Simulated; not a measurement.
# GeBaAg2Se4, r2SCAN: a self-consistent calculation at fixed positions

Program: an electronic-structure code (development build), plane waves with its own PAW datasets. The cell is strained, with displaced atoms. It was generated, and needn't be a real material.

## Input

Lengths are in Å, energies in eV and positions fractional. Keys for the starting density, mixing and convergence are left out.

```yaml
crystal:
  lattice:
    - [-3.512815, 3.478449, 4.044414]
    - [3.426985, -3.536583, 4.022173]
    - [3.642461, 3.662571, -4.095575]
  atoms:
    - { symbol: Ge, position: [0.479373, 0.537306, 0.978944] }
    - { symbol: Ba, position: [0.004544, 0.028305, 0.998072] }
    - { symbol: Ag, position: [0.740106, 0.237068, 0.511465] }
    - { symbol: Ag, position: [0.26286, 0.755415, 0.512159] }
    - { symbol: Se, position: [0.801089, 0.805563, 0.399769] }
    - { symbol: Se, position: [0.49614, 0.473543, 0.63885] }
    - { symbol: Se, position: [0.115289, 0.541206, 0.99023] }
    - { symbol: Se, position: [0.519009, 0.151302, 0.982225] }
kpoints:
  mp_grid: { grid: [4, 4, 4], shift: [0.0, 0.0, 0.5] }
magnetization:
  spin_polarized: false
scf:
  occupations: { method: methfessel_paxton, width: 0.2221 }
  lower_state_search: "off"
hamiltonian:
  pseudopotentials: { kind: paw }
  xc: r2scan
basis:
  ecutwfc: 500
```

## Result

- Free energy: -47393.4001 eV per cell, -5924.1750 eV per atom (its zero depends on the PAW datasets)
- Energy extrapolated to zero smearing: -47393.4002 eV per cell
- Valence electrons: 126
- k-points at the start of the run: 32
- Spin: not polarised

Electrons near each atom are the smooth valence density's integral over a sphere (radii in Å: Ge 1.40, Ba 1.40, Ag 1.40, Se 1.40). The spheres may overlap, only waves up to 11 Å⁻¹ are summed, and the values aren't ionic charges.

| Atom | Electrons |
|---|---|
| Ge 1 | 13.34 |
| Ba 2 | 7.33 |
| Ag 3 | 18.05 |
| Ag 4 | 17.98 |
| Se 5 | 15.17 |
| Se 6 | 15.31 |
| Se 7 | 15.16 |
| Se 8 | 15.11 |

Long-wave Fourier components of the smooth valence density, as the integral over the cell of the density times exp(-iG·r), in electrons:

| h k l | d, Å | Re | Im |
|---|---|---|---|
| 0 1 -1 | 5.382 | -17.5 | -0.80 |
| 1 0 -1 | 5.369 | -9.51 | -4.02 |
| 1 0 0 | 5.308 | -20.6 | 3.60 |
| 0 1 0 | 5.261 | -17.6 | 4.67 |
| 0 0 1 | 5.113 | -6.71 | 8.93 |
| 1 -1 0 | 4.934 | -9.26 | 0.64 |
| 1 1 -1 | 4.032 | -27.8 | -6.86 |
| 1 -1 1 | 3.568 | 7.47 | 0.45 |
| 1 -1 -1 | 3.532 | 4.23 | 1.00 |
| 1 1 -2 | 3.205 | 30.6 | 42.2 |
| 2 0 -1 | 3.130 | 46.8 | -32.3 |
| 1 1 0 | 3.129 | 29.7 | 26.8 |
| 0 2 -1 | 3.115 | 40.3 | -41.1 |
| 0 1 -2 | 3.023 | 5.10 | -12.8 |

This state isn't known to be the ground state.
